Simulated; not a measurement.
# Lu2V2O8, a composed functional: a self-consistent calculation at fixed positions

Program: an electronic-structure code (development build), plane waves with its own PAW datasets. The cell matches entry 9013520 of the Crystallography Open Database, at 1.001 times its volume per atom.

## Input

Lengths are in Å, energies in eV and positions fractional. Keys for the starting density, mixing and convergence are left out.

```yaml
crystal:
  lattice:
    - [-3.51392816, 3.51392816, 3.12175247]
    - [3.51392816, -3.51392816, 3.12175247]
    - [3.51392816, 3.51392816, -3.12175247]
  atoms:
    - { symbol: Lu, position: [0.875, 0.125, 0.75] }
    - { symbol: Lu, position: [0.125, 0.875, 0.25] }
    - { symbol: V, position: [0.625, 0.375, 0.25] }
    - { symbol: V, position: [0.375, 0.625, 0.75] }
    - { symbol: O, position: [0.6418, 0.205, 0.4368] }
    - { symbol: O, position: [0.205, 0.2682, 0.5632] }
    - { symbol: O, position: [0.2682, 0.205, 0.0632] }
    - { symbol: O, position: [0.205, 0.6418, 0.9368] }
    - { symbol: O, position: [0.3582, 0.795, 0.5632] }
    - { symbol: O, position: [0.795, 0.3582, 0.0632] }
    - { symbol: O, position: [0.7318, 0.795, 0.9368] }
    - { symbol: O, position: [0.795, 0.7318, 0.4368] }
kpoints:
  mp_grid: { grid: [4, 4, 4], shift: [0.0, 0.0, 0.0] }
magnetization:
  spin_polarized: false
scf:
  occupations: { method: fermi_dirac, width: 0.051 }
  lower_state_search: "off"
hamiltonian:
  pseudopotentials: { kind: paw }
  xc: { exchange: r2scan, correlation: pbe }
basis:
  ecutwfc: 500
```

## Result

- Free energy: -39883.6845 eV per cell, -3323.6404 eV per atom (its zero depends on the PAW datasets)
- Energy extrapolated to zero smearing: -39883.6845 eV per cell
- Valence electrons: 124
- k-points at the start of the run: 13
- Spin: not polarised

Electrons near each atom are the smooth valence density's integral over a sphere (radii in Å: Lu 1.40, V 1.40, O 0.95). The spheres may overlap, only waves up to 11 Å⁻¹ are summed, and the values aren't ionic charges.

| Atom | Electrons |
|---|---|
| Lu 1 | 22.87 |
| Lu 2 | 22.87 |
| V 3 | 15.15 |
| V 4 | 15.15 |
| O 5 | 5.82 |
| O 6 | 5.82 |
| O 7 | 5.82 |
| O 8 | 5.82 |
| O 9 | 5.82 |
| O 10 | 5.82 |
| O 11 | 5.82 |
| O 12 | 5.82 |

Long-wave Fourier components of the smooth valence density, as its integral over the cell times exp(-iG·r), in electrons:

| h k l | d, Å | Re | Im |
|---|---|---|---|
| 0 1 0 | 4.668 | 12.7 | 0.00 |
| 0 1 -1 | 4.668 | -12.7 | 0.00 |
| 1 0 0 | 4.668 | 12.7 | 0.00 |
| 1 0 -1 | 4.668 | 12.7 | 0.00 |
| 1 -1 1 | 3.514 | -61.0 | 0.00 |
| 1 -1 -1 | 3.514 | 61.0 | 0.00 |
| 0 1 1 | 2.807 | 2.59 | 0.00 |
| 0 1 -2 | 2.807 | -2.59 | 0.00 |
| 1 0 1 | 2.807 | -2.59 | 0.00 |
| 1 0 -2 | 2.807 | -2.59 | 0.00 |
| 1 -2 0 | 2.807 | -2.59 | 0.00 |
| 1 -2 1 | 2.807 | -2.59 | 0.00 |
| 2 -1 0 | 2.807 | -2.59 | 0.00 |
| 2 -1 -1 | 2.807 | 2.59 | 0.00 |

This state isn't known to be the ground state.
